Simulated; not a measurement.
# Ga2Ge2Li2, PBE: a self-consistent calculation at fixed positions

Program: an electronic-structure code (development build), plane waves with its own PAW datasets. The cell matches entry 1534280 of the Crystallography Open Database, at 1.037 times its volume per atom.

## Input

Lengths are in Å, energies in eV and positions fractional. Keys for the starting density, mixing and convergence are left out.

```yaml
crystal:
  lattice:
    - [4.225903, 0.0, 0.0]
    - [-2.112952, 3.659744, 0.0]
    - [0.0, 0.0, 6.865701]
  atoms:
    - { symbol: Ga, position: [0.3333, 0.6667, 0.059] }
    - { symbol: Ga, position: [0.6666, 0.3333, 0.559] }
    - { symbol: Ge, position: [0.3333, 0.6667, 0.444] }
    - { symbol: Ge, position: [0.6666, 0.3333, 0.944] }
    - { symbol: Li, position: [0.0, 0.0, 0.247] }
    - { symbol: Li, position: [0.0, 0.0, 0.747] }
kpoints:
  mp_grid: { grid: [5, 5, 3], shift: [0.0, 0.0, 0.5] }
magnetization:
  spin_polarized: false
scf:
  occupations: { method: fermi_dirac }
  lower_state_search: "off"
hamiltonian:
  pseudopotentials: { kind: paw }
  xc: pbe
basis:
  ecutwfc: 420
```

## Result

- Free energy: -16566.9303 eV per cell, -2761.1551 eV per atom (its zero depends on the PAW datasets)
- Energy extrapolated to zero smearing: -16566.9177 eV per cell
- Valence electrons: 60
- k-points at the start of the run: 24
- Spin: not polarised

Electrons near each atom are the smooth valence density's integral over a sphere (radii in Å: Ga 1.40, Ge 1.40, Li 1.40). The spheres may overlap, only waves up to 11 Å⁻¹ are summed, and the values aren't ionic charges.

| Atom | Electrons |
|---|---|
| Ga 1 | 12.18 |
| Ga 2 | 12.18 |
| Ge 3 | 13.08 |
| Ge 4 | 13.08 |
| Li 5 | 2.65 |
| Li 6 | 2.65 |

Long-wave Fourier components of the smooth valence density, as its integral over the cell times exp(-iG·r), in electrons:

| h k l | d, Å | Re | Im |
|---|---|---|---|
| 0 1 0 | 3.660 | -16.7 | 0.00 |
| 1 -1 0 | 3.660 | -16.7 | -0.01 |
| 1 0 0 | 3.660 | -16.7 | -0.01 |
| 0 0 2 | 3.433 | 26.3 | 0.20 |
| 0 1 1 | 3.230 | 12.0 | -1.18 |
| 0 1 -1 | 3.230 | -12.0 | -1.18 |
| 1 0 1 | 3.230 | -12.0 | 1.18 |
| 1 0 -1 | 3.230 | 12.0 | 1.19 |
| 1 -1 1 | 3.230 | 12.0 | -1.18 |
| 1 -1 -1 | 3.230 | -12.0 | -1.19 |
| 0 1 2 | 2.504 | -15.8 | -0.20 |
| 0 1 -2 | 2.504 | -15.8 | 0.20 |
| 1 0 2 | 2.504 | -15.8 | -0.20 |
| 1 0 -2 | 2.504 | -15.8 | 0.20 |

This state isn't known to be the ground state.
